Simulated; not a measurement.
# ClO3K, PBE: a self-consistent calculation at fixed positions

Program: an electronic-structure code (development build), plane waves with its own PAW datasets. The cell is a known structure type with other elements put in, then strained and with its atoms displaced. It was generated, and needn't be a real material.

## Input

Lengths are in Å, energies in eV and positions fractional. Keys for the starting density, mixing and convergence are left out.

```yaml
crystal:
  lattice:
    - [3.083682, 1.850411, 2.516948]
    - [-3.130548, 1.805855, 2.604061]
    - [-0.06202, -3.404253, 2.385891]
  atoms:
    - { symbol: Cl, position: [0.457532, 0.494489, 0.519656] }
    - { symbol: O, position: [0.544053, 0.074122, 0.550935] }
    - { symbol: O, position: [0.517567, 0.539133, 0.095298] }
    - { symbol: O, position: [0.108353, 0.561274, 0.515133] }
    - { symbol: K, position: [0.061594, 0.008061, 0.072476] }
kpoints:
  mp_grid: { grid: [4, 4, 4], shift: [0.5, 0.0, 0.0] }
magnetization:
  spin_polarized: false
scf:
  occupations: { method: fermi_dirac }
  lower_state_search: "off"
hamiltonian:
  pseudopotentials: { kind: paw }
  xc: pbe
basis:
  ecutwfc: 420
```

## Result

- Free energy: -4313.3196 eV per cell, -862.6639 eV per atom (its zero depends on the PAW datasets)
- Energy extrapolated to zero smearing: -4313.3186 eV per cell
- Valence electrons: 34
- k-points at the start of the run: 32
- Spin: not polarised

Electrons near each atom are the smooth valence density's integral over a sphere (radii in Å: Cl 1.28, O 0.95, K 1.40). The spheres may overlap, only waves up to 11 Å⁻¹ are summed, and the values aren't ionic charges.

| Atom | Electrons |
|---|---|
| Cl 1 | 6.91 |
| O 2 | 5.42 |
| O 3 | 5.49 |
| O 4 | 5.71 |
| K 5 | 7.82 |

Long-wave Fourier components of the smooth valence density, as the integral over the cell of the density times exp(-iG·r), in electrons:

| h k l | d, Å | Re | Im |
|---|---|---|---|
| 0 1 0 | 4.454 | -3.27 | 0.36 |
| 1 0 0 | 4.388 | -4.66 | -4.94 |
| 0 0 1 | 4.156 | -4.35 | -3.08 |
| 1 1 0 | 3.146 | 6.67 | 4.19 |
| 1 -1 0 | 3.106 | 3.71 | 0.08 |
| 0 1 1 | 3.060 | 5.49 | 1.69 |
| 1 0 -1 | 3.058 | 4.86 | 2.14 |
| 0 1 -1 | 3.017 | 3.41 | 0.37 |
| 1 0 1 | 2.978 | 3.54 | 0.17 |
| 1 -1 -1 | 2.523 | 11.9 | 3.35 |
| 1 1 -1 | 2.519 | 11.4 | -4.69 |
| 1 1 1 | 2.497 | 5.85 | -13.5 |
| 1 -1 1 | 2.454 | 11.2 | -6.71 |
| 0 2 0 | 2.227 | 12.8 | -7.03 |

This state isn't known to be the ground state.
